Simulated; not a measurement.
# PdF6RhRb2, BLYP: a self-consistent calculation at fixed positions

Program: an electronic-structure code (development build), plane waves with its own PAW datasets. The cell is a known structure type with other elements put in, at an estimated volume. It was generated, and needn't be a real material.

## Input

Lengths are in Å, energies in eV and positions fractional. Keys for the starting density, mixing and convergence are left out.

```yaml
crystal:
  lattice:
    - [0.0, 4.27087, 4.27087]
    - [4.27087, 0.0, 4.27087]
    - [4.27087, 4.27087, 0.0]
  atoms:
    - { symbol: Pd, position: [0.5, 0.5, 0.5] }
    - { symbol: F, position: [0.776, 0.224, 0.224] }
    - { symbol: F, position: [0.224, 0.776, 0.224] }
    - { symbol: F, position: [0.224, 0.776, 0.776] }
    - { symbol: F, position: [0.776, 0.224, 0.776] }
    - { symbol: F, position: [0.224, 0.224, 0.776] }
    - { symbol: F, position: [0.776, 0.776, 0.224] }
    - { symbol: Rh, position: [0.0, 0.0, 0.0] }
    - { symbol: Rb, position: [0.25, 0.25, 0.25] }
    - { symbol: Rb, position: [0.75, 0.75, 0.75] }
kpoints:
  mp_grid: { grid: [4, 4, 4], shift: [0.0, 0.0, 0.0] }
magnetization:
  spin_polarized: false
scf:
  occupations: { method: methfessel_paxton, width: 0.1157 }
  lower_state_search: "off"
hamiltonian:
  pseudopotentials: { kind: paw }
  xc: blyp
basis:
  ecutwfc: 420
```

## Result

- Free energy: -24830.9008 eV per cell, -2483.0901 eV per atom (its zero depends on the PAW datasets)
- Energy extrapolated to zero smearing: -24830.9041 eV per cell
- Valence electrons: 95
- k-points at the start of the run: 8
- Spin: not polarised

Electrons near each atom are the smooth valence density's integral over a sphere (radii in Å: Pd 1.40, F 0.96, Rh 1.40, Rb 1.40). The spheres may overlap, only waves up to 11 Å⁻¹ are summed, and the values aren't ionic charges.

| Atom | Electrons |
|---|---|
| Pd 1 | 16.88 |
| F 2 | 6.74 |
| F 3 | 6.74 |
| F 4 | 6.74 |
| F 5 | 6.74 |
| F 6 | 6.74 |
| F 7 | 6.74 |
| Rh 8 | 17.24 |
| Rb 9 | 7.46 |
| Rb 10 | 7.46 |

Long-wave Fourier components of the smooth valence density, as its integral over the cell times exp(-iG·r), in electrons:

| h k l | d, Å | Re | Im |
|---|---|---|---|
| 0 0 1 | 4.932 | 5.12 | 0.00 |
| 0 1 0 | 4.932 | 5.12 | 0.00 |
| 1 0 0 | 4.932 | 5.12 | 0.00 |
| 1 1 1 | 4.932 | 5.12 | 0.00 |
| 0 1 1 | 4.271 | 28.8 | 0.00 |
| 1 0 1 | 4.271 | 28.8 | 0.00 |
| 1 1 0 | 4.271 | 28.8 | 0.00 |
| 0 1 -1 | 3.020 | 20.9 | 0.00 |
| 1 0 -1 | 3.020 | 20.9 | 0.00 |
| 1 1 2 | 3.020 | 20.9 | 0.00 |
| 1 2 1 | 3.020 | 20.9 | 0.00 |
| 1 -1 0 | 3.020 | 20.9 | 0.00 |
| 2 1 1 | 3.020 | 20.9 | 0.00 |
| 0 1 2 | 2.575 | -2.50 | 0.00 |

This state isn't known to be the ground state.
